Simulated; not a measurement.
# Al2Br6, PBE: a self-consistent calculation at fixed positions

Program: an electronic-structure code (development build), plane waves with its own PAW datasets. The cell is a known structure type with other elements put in, then strained and with its atoms displaced. It was generated, and needn't be a real material.

## Input

Lengths are in Å, energies in eV and positions fractional. Keys for the starting density, mixing and convergence are left out.

```yaml
crystal:
  lattice:
    - [5.31395, -0.154985, -0.093757]
    - [0.698292, 5.213835, 0.157912]
    - [1.452118, 2.423843, 7.478904]
  atoms:
    - { symbol: Al, position: [0.184367, 0.518679, 0.179106] }
    - { symbol: Al, position: [0.805378, 0.499096, 0.817096] }
    - { symbol: Br, position: [0.858007, 0.215561, 0.132524] }
    - { symbol: Br, position: [0.136583, 0.792085, 0.855654] }
    - { symbol: Br, position: [0.229984, 0.218239, 0.461524] }
    - { symbol: Br, position: [0.782231, 0.77741, 0.536567] }
    - { symbol: Br, position: [0.470263, 0.767923, 0.213789] }
    - { symbol: Br, position: [0.520022, 0.227644, 0.790267] }
kpoints:
  mp_grid: { grid: [4, 4, 3], shift: [0.0, 0.5, 0.0] }
magnetization:
  spin_polarized: false
scf:
  occupations: { method: fermi_dirac }
  lower_state_search: "off"
hamiltonian:
  pseudopotentials: { kind: paw }
  xc: pbe
basis:
  ecutwfc: 420
```

## Result

- Free energy: -17778.6993 eV per cell, -2222.3374 eV per atom (its zero depends on the PAW datasets)
- Energy extrapolated to zero smearing: -17778.6988 eV per cell
- Valence electrons: 48
- k-points at the start of the run: 24
- Spin: not polarised

Electrons near each atom are the smooth valence density's integral over a sphere (radii in Å: Al 1.40, Br 1.40). The spheres may overlap, only waves up to 11 Å⁻¹ are summed, and the values aren't ionic charges.

| Atom | Electrons |
|---|---|
| Al 1 | 2.22 |
| Al 2 | 2.27 |
| Br 3 | 6.11 |
| Br 4 | 6.11 |
| Br 5 | 6.17 |
| Br 6 | 6.19 |
| Br 7 | 6.20 |
| Br 8 | 6.18 |

Long-wave Fourier components of the smooth valence density, as the integral over the cell of the density times exp(-iG·r), in electrons:

| h k l | d, Å | Re | Im |
|---|---|---|---|
| 0 0 1 | 7.419 | 0.52 | 0.21 |
| 1 0 0 | 5.245 | -0.94 | -0.25 |
| 0 1 1 | 4.954 | -0.96 | -0.11 |
| 0 1 0 | 4.918 | 2.61 | 0.11 |
| 1 0 1 | 4.569 | 0.07 | 0.51 |
| 1 0 -1 | 4.044 | 0.70 | -0.01 |
| 1 1 1 | 3.880 | 1.98 | -0.35 |
| 0 0 2 | 3.710 | -2.05 | 0.13 |
| 1 1 0 | 3.685 | -0.46 | 0.16 |
| 0 1 2 | 3.616 | 1.17 | -0.31 |
| 0 1 -1 | 3.574 | -0.42 | -0.53 |
| 1 -1 0 | 3.498 | 0.32 | -0.64 |
| 1 -1 -1 | 3.376 | -22.1 | 0.05 |
| 1 1 2 | 3.235 | -10.8 | -0.28 |

This state isn't known to be the ground state.
